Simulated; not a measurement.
# Ti2Tm4Se8, a composed functional: a self-consistent calculation at fixed positions

Program: an electronic-structure code (development build), plane waves with its own PAW datasets. The cell is a known structure type with other elements put in, at an estimated volume. It was generated, and needn't be a real material.

## Input

Lengths are in Å, energies in eV and positions fractional. Keys for the starting density, mixing and convergence are left out.

```yaml
crystal:
  lattice:
    - [0.0, 5.72250131, 5.72250131]
    - [5.72250131, 0.0, 5.72250131]
    - [5.72250131, 5.72250131, 0.0]
  atoms:
    - { symbol: Ti, position: [0.0, 0.0, 0.0] }
    - { symbol: Ti, position: [0.25, 0.25, 0.25] }
    - { symbol: Tm, position: [0.625, 0.625, 0.625] }
    - { symbol: Tm, position: [0.125, 0.625, 0.625] }
    - { symbol: Tm, position: [0.625, 0.625, 0.125] }
    - { symbol: Tm, position: [0.625, 0.125, 0.625] }
    - { symbol: Se, position: [0.378, 0.378, 0.378] }
    - { symbol: Se, position: [0.384, 0.872, 0.872] }
    - { symbol: Se, position: [0.378, 0.378, 0.866] }
    - { symbol: Se, position: [0.872, 0.384, 0.872] }
    - { symbol: Se, position: [0.866, 0.378, 0.378] }
    - { symbol: Se, position: [0.872, 0.872, 0.872] }
    - { symbol: Se, position: [0.378, 0.866, 0.378] }
    - { symbol: Se, position: [0.872, 0.872, 0.384] }
kpoints:
  mp_grid: { grid: [3, 3, 3], shift: [0.0, 0.0, 0.0] }
magnetization:
  spin_polarized: false
scf:
  occupations: { method: fermi_dirac, width: 0.0135 }
  lower_state_search: "off"
hamiltonian:
  pseudopotentials: { kind: paw }
  xc: { exchange: { pbe: 0.6, rpw86: 0.4 }, correlation: vwn5 }
basis:
  ecutwfc: 420
```

## Result

- Free energy: -101332.9220 eV per cell, -7238.0659 eV per atom (its zero depends on the PAW datasets)
- Energy extrapolated to zero smearing: -101332.8859 eV per cell
- Valence electrons: 244
- k-points at the start of the run: 4
- Spin: not polarised

Electrons near each atom are the smooth valence density's integral over a sphere (radii in Å: Ti 1.40, Tm 1.40, Se 1.40). The spheres may overlap, only waves up to 11 Å⁻¹ are summed, and the values aren't ionic charges.

| Atom | Electrons |
|---|---|
| Ti 1 | 10.71 |
| Ti 2 | 10.71 |
| Tm 3 | 20.92 |
| Tm 4 | 20.92 |
| Tm 5 | 20.92 |
| Tm 6 | 20.92 |
| Se 7 | 15.20 |
| Se 8 | 15.20 |
| Se 9 | 15.20 |
| Se 10 | 15.20 |
| Se 11 | 15.20 |
| Se 12 | 15.20 |
| Se 13 | 15.20 |
| Se 14 | 15.20 |

Long-wave Fourier components of the smooth valence density, as its integral over the cell times exp(-iG·r), in electrons:

| h k l | d, Å | Re | Im |
|---|---|---|---|
| 0 0 1 | 6.608 | -21.2 | 21.2 |
| 0 1 0 | 6.608 | -21.2 | 21.2 |
| 1 0 0 | 6.608 | -21.2 | 21.2 |
| 1 1 1 | 6.608 | -21.2 | -21.2 |
| 0 1 -1 | 4.046 | 17.4 | 0.00 |
| 1 0 -1 | 4.046 | 17.4 | 0.00 |
| 1 1 2 | 4.046 | 17.4 | 0.00 |
| 1 2 1 | 4.046 | 17.4 | 0.00 |
| 1 -1 0 | 4.046 | 17.4 | 0.00 |
| 2 1 1 | 4.046 | 17.4 | 0.00 |
| 0 1 2 | 3.451 | 31.4 | 31.4 |
| 0 2 1 | 3.451 | 31.4 | 31.4 |
| 1 0 2 | 3.451 | 31.4 | 31.4 |
| 1 1 -1 | 3.451 | 31.4 | -31.4 |

This state isn't known to be the ground state.
